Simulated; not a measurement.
# Hf2Ga2Te2, a composed functional: a self-consistent calculation at fixed positions

Program: an electronic-structure code (development build), plane waves with its own PAW datasets. The cell is a known structure type with other elements put in, at an estimated volume. It was generated, and needn't be a real material.

## Input

Lengths are in Å, energies in eV and positions fractional. Keys for the starting density, mixing and convergence are left out.

```yaml
crystal:
  lattice:
    - [3.763362, 0.0, 0.0]
    - [0.0, 3.763362, 0.0]
    - [0.0, 0.0, 9.977524]
  atoms:
    - { symbol: Hf, position: [0.0, 0.5, 0.217] }
    - { symbol: Hf, position: [0.5, 0.0, 0.783] }
    - { symbol: Ga, position: [0.0, 0.0, 0.0] }
    - { symbol: Ga, position: [0.5, 0.5, 0.0] }
    - { symbol: Te, position: [0.0, 0.5, 0.645] }
    - { symbol: Te, position: [0.5, 0.0, 0.355] }
kpoints:
  mp_grid: { grid: [5, 5, 2], shift: [0.5, 0.5, 0.5] }
magnetization:
  spin_polarized: false
scf:
  occupations: { method: cold, width: 0.0204 }
  lower_state_search: "off"
hamiltonian:
  pseudopotentials: { kind: paw }
  xc: { exchange: r2scan, correlation: pbesol }
basis:
  ecutwfc: 500
```

## Result

- Free energy: -53093.2925 eV per cell, -8848.8821 eV per atom (its zero depends on the PAW datasets)
- Energy extrapolated to zero smearing: -53093.2924 eV per cell
- Valence electrons: 110
- k-points at the start of the run: 6
- Spin: not polarised

Electrons near each atom are the smooth valence density's integral over a sphere (radii in Å: Hf 1.40, Ga 1.40, Te 1.40). The spheres may overlap, only waves up to 11 Å⁻¹ are summed, and the values aren't ionic charges.

| Atom | Electrons |
|---|---|
| Hf 1 | 23.78 |
| Hf 2 | 23.78 |
| Ga 3 | 12.29 |
| Ga 4 | 12.29 |
| Te 5 | 14.22 |
| Te 6 | 14.22 |

Long-wave Fourier components of the smooth valence density, as its integral over the cell times exp(-iG·r), in electrons:

| h k l | d, Å | Re | Im |
|---|---|---|---|
| 0 0 1 | 9.977 | 16.7 | 0.00 |
| 0 0 2 | 4.989 | -24.2 | 0.00 |
| 0 1 1 | 3.521 | 0.00 | 20.2 |
| 0 1 -1 | 3.521 | 0.00 | -20.2 |
| 1 0 1 | 3.521 | 0.00 | -20.2 |
| 1 0 -1 | 3.521 | 0.00 | 20.2 |
| 0 0 3 | 3.326 | 16.1 | 0.00 |
| 0 1 2 | 3.004 | 0.00 | 32.4 |
| 0 1 -2 | 3.004 | 0.00 | -32.4 |
| 1 0 2 | 3.004 | 0.00 | -32.4 |
| 1 0 -2 | 3.004 | 0.00 | 32.4 |
| 1 1 0 | 2.661 | -31.4 | 0.00 |
| 1 -1 0 | 2.661 | -31.4 | 0.00 |
| 1 1 1 | 2.571 | 20.1 | 0.00 |

This state isn't known to be the ground state.
